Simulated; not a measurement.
# O6Cu3LuBa2, r2SCAN: a self-consistent calculation at fixed positions

Program: an electronic-structure code (development build), plane waves with its own PAW datasets. The cell is a slab in vacuum. It was generated, and needn't be a real material.

## Input

Lengths are in Å, energies in eV and positions fractional. Keys for the starting density, mixing and convergence are left out.

```yaml
crystal:
  lattice:
    - [3.766691, 0.0, 0.0]
    - [0.129009, -3.884198, 0.0]
    - [0.0, 0.0, 26.40738316]
  atoms:
    - { symbol: O, position: [0.995926, 0.95901, 0.32187968] }
    - { symbol: O, position: [0.892112, 0.970126, 0.61295233] }
    - { symbol: Cu, position: [0.932117, 0.969995, 0.40265883] }
    - { symbol: Cu, position: [0.911088, 0.01737, 0.52872101] }
    - { symbol: Lu, position: [0.425756, 0.478218, 0.46205934] }
    - { symbol: Ba, position: [0.501699, 0.49444, 0.33683881] }
    - { symbol: Ba, position: [0.398911, 0.496902, 0.59301616] }
    - { symbol: Cu, position: [0.839738, 0.971891, 0.67812032] }
    - { symbol: O, position: [0.425306, 0.045565, 0.4142634] }
    - { symbol: O, position: [0.926457, 0.514319, 0.41737796] }
    - { symbol: O, position: [0.421041, 0.981621, 0.51354666] }
    - { symbol: O, position: [0.888726, 0.462242, 0.51508914] }
kpoints:
  mp_grid: { grid: [5, 5, 1], shift: [0.5, 0.5, 0.0] }
magnetization:
  spin_polarized: false
scf:
  occupations: { method: fermi_dirac }
  lower_state_search: "off"
hamiltonian:
  pseudopotentials: { kind: paw }
  xc: r2scan
efield:
  axis: 3
  dipole_correction: true
  amplitude: 0.058
basis:
  ecutwfc: 500
```

## Result

- Free energy: -49982.9525 eV per cell, -4165.2460 eV per atom (its zero depends on the PAW datasets)
- Energy extrapolated to zero smearing: -49982.8505 eV per cell
- Valence electrons: 138
- k-points at the start of the run: 13
- Spin: not polarised

Electrons near each atom are the smooth valence density's integral over a sphere (radii in Å: O 0.95, Cu 1.40, Lu 1.40, Ba 1.40). The spheres may overlap, only waves up to 11 Å⁻¹ are summed, and the values aren't ionic charges.

| Atom | Electrons |
|---|---|
| O 1 | 5.58 |
| O 2 | 5.72 |
| Cu 3 | 19.40 |
| Cu 4 | 19.48 |
| Lu 5 | 23.18 |
| Ba 6 | 7.45 |
| Ba 7 | 7.44 |
| Cu 8 | 18.71 |
| O 9 | 5.78 |
| O 10 | 5.80 |
| O 11 | 5.74 |
| O 12 | 5.78 |

Long-wave Fourier components of the smooth valence density, as its integral over the cell times exp(-iG·r), in electrons:

| h k l | d, Å | Re | Im |
|---|---|---|---|
| 0 0 1 | 26.407 | -109 | -5.77 |
| 0 0 2 | 13.204 | 48.0 | 14.2 |
| 0 0 3 | 8.803 | -2.87 | -22.0 |
| 0 0 4 | 6.602 | -3.24 | 21.8 |
| 0 0 5 | 5.282 | -10.5 | -10.3 |
| 0 0 6 | 4.401 | 13.0 | -6.95 |
| 0 1 0 | 3.884 | 27.8 | 1.81 |
| 0 1 1 | 3.843 | -16.7 | 13.6 |
| 0 1 -1 | 3.843 | -14.5 | -11.7 |
| 0 0 7 | 3.772 | 2.07 | 19.5 |
| 1 0 0 | 3.765 | 18.8 | 20.9 |
| 1 0 1 | 3.727 | -23.1 | -6.18 |
| 1 0 -1 | 3.727 | 1.43 | -17.6 |
| 0 1 2 | 3.726 | -8.10 | -19.1 |

This state isn't known to be the ground state.
